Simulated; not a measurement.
# Cs3Cl6Zr, RPBE: a self-consistent calculation at fixed positions

Program: an electronic-structure code (development build), plane waves with its own PAW datasets. The cell is a known structure type with other elements put in, at an estimated volume. It was generated, and needn't be a real material.

## Input

Lengths are in Å, energies in eV and positions fractional. Keys for the starting density, mixing and convergence are left out.

```yaml
crystal:
  lattice:
    - [0.0, 5.500776, 5.500776]
    - [5.500776, 0.0, 5.500776]
    - [5.500776, 5.500776, 0.0]
  atoms:
    - { symbol: Cs, position: [0.25, 0.25, 0.25] }
    - { symbol: Cs, position: [0.75, 0.75, 0.75] }
    - { symbol: Cs, position: [0.5, 0.5, 0.5] }
    - { symbol: Cl, position: [0.238, 0.762, 0.762] }
    - { symbol: Cl, position: [0.762, 0.238, 0.762] }
    - { symbol: Cl, position: [0.762, 0.238, 0.238] }
    - { symbol: Cl, position: [0.238, 0.762, 0.238] }
    - { symbol: Cl, position: [0.762, 0.762, 0.238] }
    - { symbol: Cl, position: [0.238, 0.238, 0.762] }
    - { symbol: Zr, position: [0.0, 0.0, 0.0] }
kpoints:
  mp_grid: { grid: [3, 3, 3], shift: [0.0, 0.0, 0.0] }
magnetization:
  spin_polarized: false
scf:
  occupations: { method: methfessel_paxton, width: 0.0169 }
  lower_state_search: "off"
hamiltonian:
  pseudopotentials: { kind: paw }
  xc: rpbe
basis:
  ecutwfc: 420
```

## Result

- Free energy: -27748.2569 eV per cell, -2774.8257 eV per atom (its zero depends on the PAW datasets)
- Energy extrapolated to zero smearing: -27748.2566 eV per cell
- Valence electrons: 81
- k-points at the start of the run: 4
- Spin: not polarised

Electrons near each atom are the smooth valence density's integral over a sphere (radii in Å: Cs 1.40, Cl 1.28, Zr 1.40). The spheres may overlap, only waves up to 11 Å⁻¹ are summed, and the values aren't ionic charges.

| Atom | Electrons |
|---|---|
| Cs 1 | 6.69 |
| Cs 2 | 6.69 |
| Cs 3 | 6.87 |
| Cl 4 | 6.27 |
| Cl 5 | 6.27 |
| Cl 6 | 6.27 |
| Cl 7 | 6.27 |
| Cl 8 | 6.27 |
| Cl 9 | 6.27 |
| Zr 10 | 9.85 |

Long-wave Fourier components of the smooth valence density, as its integral over the cell times exp(-iG·r), in electrons:

| h k l | d, Å | Re | Im |
|---|---|---|---|
| 0 0 1 | 6.352 | 5.72 | 0.00 |
| 0 1 0 | 6.352 | 5.72 | 0.00 |
| 1 0 0 | 6.352 | 5.72 | 0.00 |
| 1 1 1 | 6.352 | 5.72 | 0.00 |
| 0 1 1 | 5.501 | 15.0 | 0.00 |
| 1 0 1 | 5.501 | 15.0 | 0.00 |
| 1 1 0 | 5.501 | 15.0 | 0.00 |
| 1 2 1 | 3.890 | 11.8 | 0.00 |
| 2 1 1 | 3.890 | 11.8 | 0.00 |
| 0 1 -1 | 3.890 | 11.8 | 0.00 |
| 1 0 -1 | 3.890 | 11.8 | 0.00 |
| 1 1 2 | 3.890 | 11.8 | 0.00 |
| 1 -1 0 | 3.890 | 11.8 | 0.00 |
| 1 1 -1 | 3.317 | 2.23 | 0.00 |

This state isn't known to be the ground state.
